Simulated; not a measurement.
# C4H6, r2SCAN: a self-consistent calculation at fixed positions

Program: an electronic-structure code (development build), plane waves with its own PAW datasets. The cell matches entry 2101248 of the Crystallography Open Database, at 0.997 times its volume per atom.

## Input

Lengths are in Å, energies in eV and positions fractional. Keys for the starting density, mixing and convergence are left out.

```yaml
crystal:
  lattice:
    - [3.575516, 3.224101, 0.0]
    - [3.575516, -3.224101, 0.0]
    - [0.781033, 0.0, -3.998132]
  atoms:
    - { symbol: C, position: [0.0787, 0.0787, 0.9161] }
    - { symbol: C, position: [0.9213, 0.9213, 0.0839] }
    - { symbol: C, position: [0.2732, 0.2732, 0.719] }
    - { symbol: C, position: [0.7268, 0.7268, 0.281] }
    - { symbol: H, position: [0.27, 0.27, 0.4525] }
    - { symbol: H, position: [0.73, 0.73, 0.5475] }
    - { symbol: H, position: [0.4854, 0.217, 0.7719] }
    - { symbol: H, position: [0.783, 0.5146, 0.2281] }
    - { symbol: H, position: [0.5146, 0.783, 0.2281] }
    - { symbol: H, position: [0.217, 0.4854, 0.7719] }
kpoints:
  mp_grid: { grid: [4, 4, 5], shift: [0.5, 0.5, 0.0] }
magnetization:
  spin_polarized: false
scf:
  occupations: { method: fermi_dirac }
  lower_state_search: "off"
hamiltonian:
  pseudopotentials: { kind: paw }
  xc: r2scan
basis:
  ecutwfc: 500
```

## Result

- Free energy: -1101.7509 eV per cell, -110.1751 eV per atom (its zero depends on the PAW datasets)
- Energy extrapolated to zero smearing: -1101.7509 eV per cell
- Valence electrons: 22
- k-points at the start of the run: 26
- Spin: not polarised

Electrons near each atom are the smooth valence density's integral over a sphere (radii in Å: C 1.06, H 0.66). The spheres may overlap, only waves up to 11 Å⁻¹ are summed, and the values aren't ionic charges.

| Atom | Electrons |
|---|---|
| C 1 | 4.63 |
| C 2 | 4.63 |
| C 3 | 4.73 |
| C 4 | 4.73 |
| H 5 | 0.87 |
| H 6 | 0.87 |
| H 7 | 0.89 |
| H 8 | 0.89 |
| H 9 | 0.89 |
| H 10 | 0.89 |

Long-wave Fourier components of the smooth valence density, as its integral over the cell times exp(-iG·r), in electrons:

| h k l | d, Å | Re | Im |
|---|---|---|---|
| 0 1 0 | 4.748 | 3.26 | 0.00 |
| 1 0 0 | 4.748 | 3.26 | 0.00 |
| 0 0 1 | 3.998 | 2.86 | 0.00 |
| 1 1 0 | 3.509 | -4.31 | 0.00 |
| 0 1 1 | 3.275 | 11.3 | 0.00 |
| 1 0 1 | 3.275 | 11.3 | 0.00 |
| 1 -1 0 | 3.224 | 11.2 | 0.00 |
| 1 1 1 | 2.931 | 2.36 | 0.00 |
| 0 1 -1 | 2.880 | -2.84 | 0.00 |
| 1 0 -1 | 2.880 | -2.84 | 0.00 |
| 1 -1 1 | 2.510 | 1.36 | 0.00 |
| 1 -1 -1 | 2.510 | 1.36 | 0.00 |
| 1 1 -1 | 2.418 | 5.26 | 0.00 |
| 0 2 0 | 2.374 | -2.31 | 0.00 |

This state isn't known to be the ground state.
